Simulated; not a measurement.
# Am2P2, PBE: a self-consistent calculation at fixed positions

Program: an electronic-structure code (development build), plane waves with its own PAW datasets. The cell matches entry 1008974 of the Crystallography Open Database, at 1.014 times its volume per atom.

## Input

Lengths are in Å, energies in eV and positions fractional. Keys for the starting density, mixing and convergence are left out.

```yaml
crystal:
  lattice:
    - [2.86880762, 2.86880762, 5.73761523]
    - [5.73761523, 2.86880762, 2.86880762]
    - [2.86880762, 5.73761523, 2.86880762]
  atoms:
    - { symbol: Am, position: [0.0, 0.0, 0.0] }
    - { symbol: Am, position: [0.5, 0.5, 0.5] }
    - { symbol: P, position: [0.25, 0.25, 0.25] }
    - { symbol: P, position: [0.75, 0.75, 0.75] }
kpoints:
  mp_grid: { grid: [5, 5, 5], shift: [0.5, 0.5, 0.5] }
magnetization:
  spin_polarized: true
scf:
  occupations: { method: gaussian, width: 0.0437 }
hamiltonian:
  pseudopotentials: { kind: paw }
  xc: pbe
basis:
  ecutwfc: 420
```

## Result

- Free energy: -32746.4204 eV per cell, -8186.6051 eV per atom (its zero depends on the PAW datasets)
- Energy extrapolated to zero smearing: -32746.4178 eV per cell
- Valence electrons: 44
- k-points at the start of the run: 19
- Spin: collinear
- Total spin moment of the cell: about 12.0 μB

Electrons near each atom are the smooth valence density's integral over a sphere (radii in Å: Am 1.40, P 1.39). The spheres may overlap, only waves up to 11 Å⁻¹ are summed, and the values aren't ionic charges. The spin moments are the program's own, from other spheres that don't overlap.

| Atom | Electrons | Spin moment, μB |
|---|---|---|
| Am 1 | 14.36 | 5.83 |
| Am 2 | 14.36 | 5.83 |
| P 3 | 4.63 | -0.26 |
| P 4 | 4.63 | -0.26 |

Long-wave Fourier components of the smooth valence density, as the integral over the cell of the density times exp(-iG·r), in electrons:

| h k l | d, Å | Re | Im |
|---|---|---|---|
| 2 2 2 | 3.313 | 14.6 | 0.00 |
| 0 1 1 | 3.313 | 14.6 | 0.00 |
| 1 0 1 | 3.313 | 14.6 | 0.00 |
| 1 1 0 | 3.313 | 14.6 | 0.00 |
| 1 1 2 | 2.869 | 19.6 | 0.00 |
| 1 2 1 | 2.869 | 19.6 | 0.00 |
| 2 1 1 | 2.869 | 19.6 | 0.00 |
| 3 2 3 | 2.029 | 10.2 | 0.00 |
| 3 3 2 | 2.029 | 10.2 | 0.00 |
| 2 3 3 | 2.029 | 10.2 | 0.00 |
| 0 1 -1 | 2.029 | 10.2 | 0.00 |
| 1 0 -1 | 2.029 | 10.2 | 0.00 |
| 1 -1 0 | 2.029 | 10.2 | 0.00 |
| 3 3 4 | 1.730 | 6.74 | 0.00 |

This state isn't known to be the ground state. An open f shell has many self-consistent states, and a run often ends in a higher one.
